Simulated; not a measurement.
# Se4Cu2O10, a composed functional: a self-consistent calculation at fixed positions

Program: an electronic-structure code (development build), plane waves with its own PAW datasets. The cell is a slab in vacuum. It was generated, and needn't be a real material.

## Input

Lengths are in Å, energies in eV and positions fractional. Keys for the starting density, mixing and convergence are left out.

```yaml
crystal:
  lattice:
    - [7.844183, 0.0, 0.0]
    - [2.236521, -6.129237, 0.0]
    - [0.0, 0.0, 21.06642321]
  atoms:
    - { symbol: Se, position: [0.250693, 0.042714, 0.55271642] }
    - { symbol: Se, position: [0.376935, 0.560645, 0.49446231] }
    - { symbol: Se, position: [0.860635, 0.61163, 0.46621676] }
    - { symbol: Se, position: [0.729323, 0.085971, 0.52853244] }
    - { symbol: Cu, position: [0.505175, 0.980304, 0.40348568] }
    - { symbol: Cu, position: [0.005238, 0.991129, 0.4070089] }
    - { symbol: O, position: [0.283383, 0.877636, 0.4816406] }
    - { symbol: O, position: [0.808375, 0.806774, 0.53610057] }
    - { symbol: O, position: [0.430237, 0.948087, 0.59511393] }
    - { symbol: O, position: [0.219024, 0.538035, 0.54242112] }
    - { symbol: O, position: [0.663648, 0.70196, 0.42516755] }
    - { symbol: O, position: [0.873957, 0.136689, 0.47968379] }
    - { symbol: O, position: [0.098255, 0.962051, 0.59651433] }
    - { symbol: O, position: [0.545131, 0.524832, 0.54157574] }
    - { symbol: O, position: [0.994479, 0.695305, 0.42819133] }
    - { symbol: O, position: [0.549766, 0.111189, 0.4786974] }
kpoints:
  mp_grid: { grid: [3, 3, 1], shift: [0.0, 0.0, 0.0] }
magnetization:
  spin_polarized: false
scf:
  occupations: { method: fermi_dirac }
  lower_state_search: "off"
hamiltonian:
  pseudopotentials: { kind: paw }
  xc: { exchange: { rpbe: 0.71, slater: 0.29 }, correlation: pbesol }
efield:
  axis: 3
  dipole_correction: true
  amplitude: 0.202
basis:
  ecutwfc: 420
```

## Result

- Free energy: -40604.8682 eV per cell, -2537.8043 eV per atom (its zero depends on the PAW datasets)
- Energy extrapolated to zero smearing: -40604.7111 eV per cell
- Valence electrons: 162
- k-points at the start of the run: 5
- Spin: not polarised

Electrons near each atom are the smooth valence density's integral over a sphere (radii in Å: Se 1.40, Cu 1.40, O 0.95). The spheres may overlap, only waves up to 11 Å⁻¹ are summed, and the values aren't ionic charges.

| Atom | Electrons |
|---|---|
| Se 1 | 16.71 |
| Se 2 | 16.79 |
| Se 3 | 16.85 |
| Se 4 | 16.76 |
| Cu 5 | 18.58 |
| Cu 6 | 18.37 |
| O 7 | 5.67 |
| O 8 | 5.75 |
| O 9 | 5.70 |
| O 10 | 5.67 |
| O 11 | 5.76 |
| O 12 | 5.81 |
| O 13 | 5.53 |
| O 14 | 5.75 |
| O 15 | 5.91 |
| O 16 | 5.75 |

Long-wave Fourier components of the smooth valence density, as its integral over the cell times exp(-iG·r), in electrons:

| h k l | d, Å | Re | Im |
|---|---|---|---|
| 0 0 1 | 21.066 | -149 | -13.2 |
| 0 0 2 | 10.533 | 113 | 21.0 |
| 1 0 0 | 7.369 | -5.84 | 1.91 |
| 0 0 3 | 7.022 | -66.7 | -20.3 |
| 1 0 1 | 6.956 | 15.6 | -5.97 |
| 1 0 -1 | 6.956 | -4.02 | 0.73 |
| 0 1 0 | 6.129 | 46.6 | 24.0 |
| 1 0 2 | 6.038 | -22.7 | 10.9 |
| 1 0 -2 | 6.038 | 11.1 | -2.07 |
| 0 1 1 | 5.885 | -31.5 | -27.9 |
| 0 1 -1 | 5.885 | -45.5 | -15.1 |
| 1 1 0 | 5.787 | 3.18 | 2.77 |
| 1 1 1 | 5.581 | -0.84 | 1.24 |
| 1 1 -1 | 5.581 | -7.23 | -9.77 |

This state isn't known to be the ground state.
